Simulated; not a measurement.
# Lu2Sr2O2S6, r2SCAN: a self-consistent calculation at fixed positions

Program: an electronic-structure code (development build), plane waves with its own PAW datasets. The cell is a known structure type with other elements put in, at an estimated volume. It was generated, and needn't be a real material.

## Input

Lengths are in Å, energies in eV and positions fractional. Keys for the starting density, mixing and convergence are left out.

```yaml
crystal:
  lattice:
    - [3.824652, 0.0, 0.0]
    - [1.912326, -6.332174, 0.0]
    - [0.0, 0.0, -9.799263]
  atoms:
    - { symbol: Lu, position: [0.0, 0.0, 0.0] }
    - { symbol: Lu, position: [0.0, 0.0, 0.5] }
    - { symbol: Sr, position: [0.74784, 0.50432, 0.75] }
    - { symbol: Sr, position: [0.25216, 0.49568, 0.25] }
    - { symbol: O, position: [0.47066, 0.05868, 0.75] }
    - { symbol: O, position: [0.52934, 0.94132, 0.25] }
    - { symbol: S, position: [0.36458, 0.27084, 0.9363] }
    - { symbol: S, position: [0.63542, 0.72916, 0.4363] }
    - { symbol: S, position: [0.63542, 0.72916, 0.0637] }
    - { symbol: S, position: [0.36458, 0.27084, 0.5637] }
    - { symbol: S, position: [0.0758, 0.8484, 0.75] }
    - { symbol: S, position: [0.9242, 0.1516, 0.25] }
kpoints:
  mp_grid: { grid: [5, 3, 2], shift: [0.5, 0.5, 0.5] }
magnetization:
  spin_polarized: false
scf:
  occupations: { method: methfessel_paxton, width: 0.1729 }
  lower_state_search: "off"
hamiltonian:
  pseudopotentials: { kind: paw }
  xc: r2scan
basis:
  ecutwfc: 500
```

## Result

- Free energy: -43178.6038 eV per cell, -3598.2170 eV per atom (its zero depends on the PAW datasets)
- Energy extrapolated to zero smearing: -43178.5931 eV per cell
- Valence electrons: 118
- k-points at the start of the run: 8
- Spin: not polarised

Electrons near each atom are the smooth valence density's integral over a sphere (radii in Å: Lu 1.40, Sr 1.40, O 0.95, S 1.32). The spheres may overlap, only waves up to 11 Å⁻¹ are summed, and the values aren't ionic charges.

| Atom | Electrons |
|---|---|
| Lu 1 | 22.92 |
| Lu 2 | 22.92 |
| Sr 3 | 8.05 |
| Sr 4 | 8.05 |
| O 5 | 5.38 |
| O 6 | 5.38 |
| S 7 | 5.36 |
| S 8 | 5.36 |
| S 9 | 5.36 |
| S 10 | 5.36 |
| S 11 | 5.38 |
| S 12 | 5.38 |

Long-wave Fourier components of the smooth valence density, as its integral over the cell times exp(-iG·r), in electrons:

| h k l | d, Å | Re | Im |
|---|---|---|---|
| 0 1 0 | 6.332 | 42.5 | 0.00 |
| 0 1 1 | 5.318 | 3.10 | 0.00 |
| 0 1 -1 | 5.318 | -3.10 | 0.00 |
| 0 0 2 | 4.900 | 21.0 | 0.00 |
| 0 1 2 | 3.875 | 35.8 | 0.00 |
| 0 1 -2 | 3.875 | 35.8 | 0.00 |
| 1 0 0 | 3.661 | 25.3 | 0.00 |
| 1 1 0 | 3.661 | 25.3 | 0.00 |
| 1 0 1 | 3.430 | -2.07 | 0.00 |
| 1 0 -1 | 3.430 | 2.07 | 0.00 |
| 1 1 1 | 3.430 | 2.07 | 0.00 |
| 1 1 -1 | 3.430 | -2.07 | 0.00 |
| 0 2 0 | 3.166 | 38.9 | 0.00 |
| 0 2 1 | 3.013 | 0.25 | 0.00 |

This state isn't known to be the ground state.
